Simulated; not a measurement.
# I6Y2, PBE: a self-consistent calculation at fixed positions

Program: an electronic-structure code (development build), plane waves with its own PAW datasets. The cell is a crystal's, with a point defect. It was generated, and needn't be a real material.

## Input

Lengths are in Å, energies in eV and positions fractional. Keys for the starting density, mixing and convergence are left out.

```yaml
crystal:
  lattice:
    - [7.493248, -0.064231, 0.035141]
    - [-3.802249, 6.467403, 0.060996]
    - [-3.732496, 2.261552, 7.15425]
  atoms:
    - { symbol: I, position: [0.067661, 0.600541, 0.24353] }
    - { symbol: I, position: [0.418168, 0.23166, 0.257123] }
    - { symbol: I, position: [0.777995, 0.935048, 0.240652] }
    - { symbol: "Y", position: [0.928615, 0.422199, 0.747742] }
    - { symbol: I, position: [0.571169, 0.737935, 0.767284] }
    - { symbol: I, position: [0.223388, 0.053599, 0.751731] }
    - { symbol: "Y", position: [0.158456, 0.842227, 0.500107] }
    - { symbol: I, position: [0.836451, 0.145125, 0.511947] }
kpoints:
  mp_grid: { grid: [3, 3, 3], shift: [0.0, 0.0, 0.0] }
magnetization:
  spin_polarized: false
scf:
  occupations: { method: fermi_dirac }
  lower_state_search: "off"
hamiltonian:
  pseudopotentials: { kind: paw }
  xc: pbe
basis:
  ecutwfc: 420
```

## Result

- Free energy: -52776.3820 eV per cell, -6597.0478 eV per atom (its zero depends on the PAW datasets)
- Energy extrapolated to zero smearing: -52776.2353 eV per cell
- Valence electrons: 124
- k-points at the start of the run: 14
- Spin: not polarised

Electrons near each atom are the smooth valence density's integral over a sphere (radii in Å: I 1.40, Y 1.40). The spheres may overlap, only waves up to 11 Å⁻¹ are summed, and the values aren't ionic charges.

| Atom | Electrons |
|---|---|
| I 1 | 15.08 |
| I 2 | 15.09 |
| I 3 | 15.12 |
| Y 4 | 8.73 |
| I 5 | 15.05 |
| I 6 | 15.10 |
| Y 7 | 8.93 |
| I 8 | 15.09 |

Long-wave Fourier components of the smooth valence density, as the integral over the cell of the density times exp(-iG·r), in electrons:

| h k l | d, Å | Re | Im |
|---|---|---|---|
| 0 0 1 | 7.144 | -22.0 | -5.32 |
| 1 -1 -1 | 6.248 | 15.2 | -9.24 |
| 1 0 0 | 6.190 | 12.4 | 1.87 |
| 0 1 0 | 6.121 | 22.4 | 1.62 |
| 0 1 1 | 5.575 | -17.7 | 9.80 |
| 1 -1 0 | 5.563 | -3.19 | 1.72 |
| 1 0 -1 | 5.463 | -16.8 | 1.92 |
| 1 0 1 | 4.157 | -6.40 | -8.81 |
| 1 -1 -2 | 4.148 | -13.9 | 5.75 |
| 0 1 -1 | 4.069 | -6.46 | 3.88 |
| 1 -2 -1 | 3.750 | -17.2 | 3.72 |
| 2 -1 -1 | 3.746 | -18.1 | -5.13 |
| 1 1 0 | 3.695 | -7.37 | 5.08 |
| 0 1 2 | 3.607 | 1.47 | -9.49 |

This state isn't known to be the ground state.
